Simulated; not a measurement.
# S6PdTa2, r2SCAN: a self-consistent calculation at fixed positions

Program: an electronic-structure code (development build), plane waves with its own PAW datasets. The cell is strained, with displaced atoms. It was generated, and needn't be a real material.

## Input

Lengths are in Å, energies in eV and positions fractional. Keys for the starting density, mixing and convergence are left out.

```yaml
crystal:
  lattice:
    - [0.007207, 3.327627, 0.065542]
    - [5.911413, -1.650833, -0.025426]
    - [-1.585958, 1.480346, -9.127717]
  atoms:
    - { symbol: S, position: [0.005895, 0.77883, 0.753393] }
    - { symbol: S, position: [0.989981, 0.227483, 0.243101] }
    - { symbol: Pd, position: [0.002239, 0.995775, 0.996282] }
    - { symbol: S, position: [0.776714, 0.684732, 0.125603] }
    - { symbol: S, position: [0.209954, 0.30973, 0.872411] }
    - { symbol: Ta, position: [0.310706, 0.921421, 0.293606] }
    - { symbol: Ta, position: [0.684446, 0.078882, 0.702972] }
    - { symbol: S, position: [0.324872, 0.219101, 0.536701] }
    - { symbol: S, position: [0.656553, 0.782669, 0.460994] }
kpoints:
  mp_grid: { grid: [6, 3, 2], shift: [0.5, 0.0, 0.0] }
magnetization:
  spin_polarized: false
scf:
  occupations: { method: fermi_dirac }
  lower_state_search: "off"
hamiltonian:
  pseudopotentials: { kind: paw }
  xc: r2scan
basis:
  ecutwfc: 500
```

## Result

- Free energy: -32317.8255 eV per cell, -3590.8695 eV per atom (its zero depends on the PAW datasets)
- Energy extrapolated to zero smearing: -32317.8228 eV per cell
- Valence electrons: 80
- k-points at the start of the run: 18
- Spin: not polarised

Electrons near each atom are the smooth valence density's integral over a sphere (radii in Å: S 1.32, Pd 1.40, Ta 1.40). The spheres may overlap, only waves up to 11 Å⁻¹ are summed, and the values aren't ionic charges.

| Atom | Electrons |
|---|---|
| S 1 | 5.38 |
| S 2 | 5.33 |
| Pd 3 | 17.40 |
| S 4 | 5.40 |
| S 5 | 5.42 |
| Ta 6 | 11.11 |
| Ta 7 | 11.14 |
| S 8 | 5.43 |
| S 9 | 5.43 |

Long-wave Fourier components of the smooth valence density, as its integral over the cell times exp(-iG·r), in electrons:

| h k l | d, Å | Re | Im |
|---|---|---|---|
| 0 0 1 | 9.153 | 7.74 | 0.30 |
| 0 1 0 | 5.827 | 34.0 | 0.29 |
| 0 1 -1 | 5.350 | -2.01 | -0.11 |
| 0 0 2 | 4.577 | -1.96 | 0.27 |
| 0 1 1 | 4.572 | 13.9 | 0.93 |
| 0 1 -2 | 3.944 | 2.78 | -0.19 |
| 0 1 2 | 3.331 | 0.62 | 0.78 |
| 1 0 0 | 3.195 | 10.8 | -0.29 |
| 1 -1 1 | 3.157 | 10.1 | -0.30 |
| 1 -1 0 | 3.147 | 11.0 | -0.25 |
| 1 0 1 | 3.104 | 10.5 | 0.34 |
| 0 0 3 | 3.051 | 13.2 | 0.97 |
| 1 0 -1 | 2.936 | 22.4 | -0.40 |
| 0 2 -1 | 2.925 | 4.65 | 0.34 |

This state isn't known to be the ground state.
